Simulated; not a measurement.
# NdO6C3H3, PBE: a self-consistent calculation at fixed positions

Program: an electronic-structure code (development build), plane waves with its own PAW datasets. The cell is strained, with displaced atoms. It was generated, and needn't be a real material.

## Input

Lengths are in Å, energies in eV and positions fractional. Keys for the starting density, mixing and convergence are left out.

```yaml
crystal:
  lattice:
    - [5.241215, 2.954567, 1.139459]
    - [-5.419846, 3.105953, 1.496121]
    - [0.041789, -6.155668, 1.532557]
  atoms:
    - { symbol: Nd, position: [0.81648, 0.804538, 0.795101] }
    - { symbol: O, position: [0.169575, 0.174573, 0.448859] }
    - { symbol: O, position: [0.470175, 0.201039, 0.220612] }
    - { symbol: O, position: [0.222674, 0.453399, 0.19493] }
    - { symbol: O, position: [0.930409, 0.526952, 0.919121] }
    - { symbol: O, position: [0.882745, 0.900308, 0.520525] }
    - { symbol: O, position: [0.504496, 0.903564, 0.910389] }
    - { symbol: C, position: [0.190456, 0.638189, 0.196817] }
    - { symbol: C, position: [0.200681, 0.187876, 0.63127] }
    - { symbol: C, position: [0.637506, 0.187221, 0.167536] }
    - { symbol: H, position: [0.404193, 0.914323, 0.397025] }
    - { symbol: H, position: [0.39833, 0.389837, 0.917064] }
    - { symbol: H, position: [0.969351, 0.455269, 0.439208] }
kpoints:
  mp_grid: { grid: [5, 5, 5], shift: [0.0, 0.0, 0.0] }
magnetization:
  spin_polarized: false
scf:
  occupations: { method: fermi_dirac }
  lower_state_search: "off"
hamiltonian:
  pseudopotentials: { kind: paw }
  xc: pbe
basis:
  ecutwfc: 420
```

## Result

- Free energy: -11534.1477 eV per cell, -887.2421 eV per atom (its zero depends on the PAW datasets)
- Energy extrapolated to zero smearing: -11533.8268 eV per cell
- Valence electrons: 65
- k-points at the start of the run: 63
- Spin: not polarised

Electrons near each atom are the smooth valence density's integral over a sphere (radii in Å: Nd 1.40, O 0.95, C 1.06, H 0.66). The spheres may overlap, only waves up to 11 Å⁻¹ are summed, and the values aren't ionic charges.

| Atom | Electrons |
|---|---|
| Nd 1 | 11.46 |
| O 2 | 6.32 |
| O 3 | 6.02 |
| O 4 | 5.92 |
| O 5 | 5.86 |
| O 6 | 5.73 |
| O 7 | 5.86 |
| C 8 | 5.27 |
| C 9 | 5.93 |
| C 10 | 5.36 |
| H 11 | 0.91 |
| H 12 | 0.84 |
| H 13 | 0.72 |

Long-wave Fourier components of the smooth valence density, as the integral over the cell of the density times exp(-iG·r), in electrons:

| h k l | d, Å | Re | Im |
|---|---|---|---|
| 0 1 -1 | 5.375 | 8.33 | -0.77 |
| 1 -1 0 | 5.320 | 8.71 | -0.07 |
| 1 0 -1 | 5.234 | 8.43 | -3.18 |
| 0 0 1 | 3.857 | 3.60 | -0.54 |
| 0 1 0 | 3.848 | 4.76 | 0.85 |
| 1 0 0 | 3.670 | 4.49 | -0.55 |
| 1 -1 -1 | 3.199 | -15.1 | -8.74 |
| 1 -2 1 | 3.110 | -8.40 | -1.29 |
| 1 1 -2 | 3.058 | -8.76 | -3.62 |
| 1 -1 1 | 3.052 | -14.1 | 8.03 |
| 2 -1 -1 | 3.028 | -5.26 | -0.12 |
| 1 1 -1 | 3.010 | -11.9 | 9.47 |
| 1 -2 0 | 2.758 | 12.6 | -1.21 |
| 1 0 -2 | 2.740 | 11.7 | -0.84 |

This state isn't known to be the ground state. Spin polarisation was switched off, and a magnetic state may lie much lower.
